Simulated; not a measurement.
# FeO2, a composed functional: a self-consistent calculation at fixed positions

Program: an electronic-structure code (development build), plane waves with its own PAW datasets. The cell is a known structure type with other elements put in, at an estimated volume. It was generated, and needn't be a real material.

## Input

Lengths are in Å, energies in eV and positions fractional. Keys for the starting density, mixing and convergence are left out.

```yaml
crystal:
  lattice:
    - [0.0, 2.321335, 2.321335]
    - [2.321335, 0.0, 2.321335]
    - [2.321335, 2.321335, 0.0]
  atoms:
    - { symbol: Fe, position: [0.0, 0.0, 0.0] }
    - { symbol: O, position: [0.25, 0.25, 0.25] }
    - { symbol: O, position: [0.75, 0.75, 0.75] }
kpoints:
  mp_grid: { grid: [7, 7, 7], shift: [0.0, 0.0, 0.0] }
magnetization:
  spin_polarized: false
scf:
  occupations: { method: gaussian, width: 0.0504 }
  lower_state_search: "off"
hamiltonian:
  pseudopotentials: { kind: paw }
  xc:
    exchange: { pbe: { weight: 1.0, kappa: 0.752, mu: 0.11 } }
    correlation: lda
basis:
  ecutwfc: 420
```

## Result

- Free energy: -5596.2246 eV per cell, -1865.4082 eV per atom (its zero depends on the PAW datasets)
- Energy extrapolated to zero smearing: -5596.2246 eV per cell
- Valence electrons: 28
- k-points at the start of the run: 20
- Spin: not polarised

Electrons near each atom are the smooth valence density's integral over a sphere (radii in Å: Fe 1.40, O 0.95). The spheres may overlap, only waves up to 11 Å⁻¹ are summed, and the values aren't ionic charges.

| Atom | Electrons |
|---|---|
| Fe 1 | 16.52 |
| O 2 | 5.64 |
| O 3 | 5.64 |

Long-wave Fourier components of the smooth valence density, as the integral over the cell of the density times exp(-iG·r), in electrons:

| h k l | d, Å | Re | Im |
|---|---|---|---|
| 0 0 1 | 2.680 | 10.6 | 0.00 |
| 0 1 0 | 2.680 | 10.6 | 0.00 |
| 1 0 0 | 2.680 | 10.6 | 0.00 |
| 1 1 1 | 2.680 | 10.6 | 0.00 |
| 0 1 1 | 2.321 | 2.40 | 0.00 |
| 1 0 1 | 2.321 | 2.40 | 0.00 |
| 1 1 0 | 2.321 | 2.40 | 0.00 |
| 0 1 -1 | 1.641 | 11.0 | 0.00 |
| 1 0 -1 | 1.641 | 11.0 | 0.00 |
| 1 1 2 | 1.641 | 11.0 | 0.00 |
| 1 2 1 | 1.641 | 11.0 | 0.00 |
| 1 -1 0 | 1.641 | 11.0 | 0.00 |
| 2 1 1 | 1.641 | 11.0 | 0.00 |
| 0 1 2 | 1.400 | 5.28 | 0.00 |

This state isn't known to be the ground state. Spin polarisation was switched off, and a magnetic state may lie much lower.
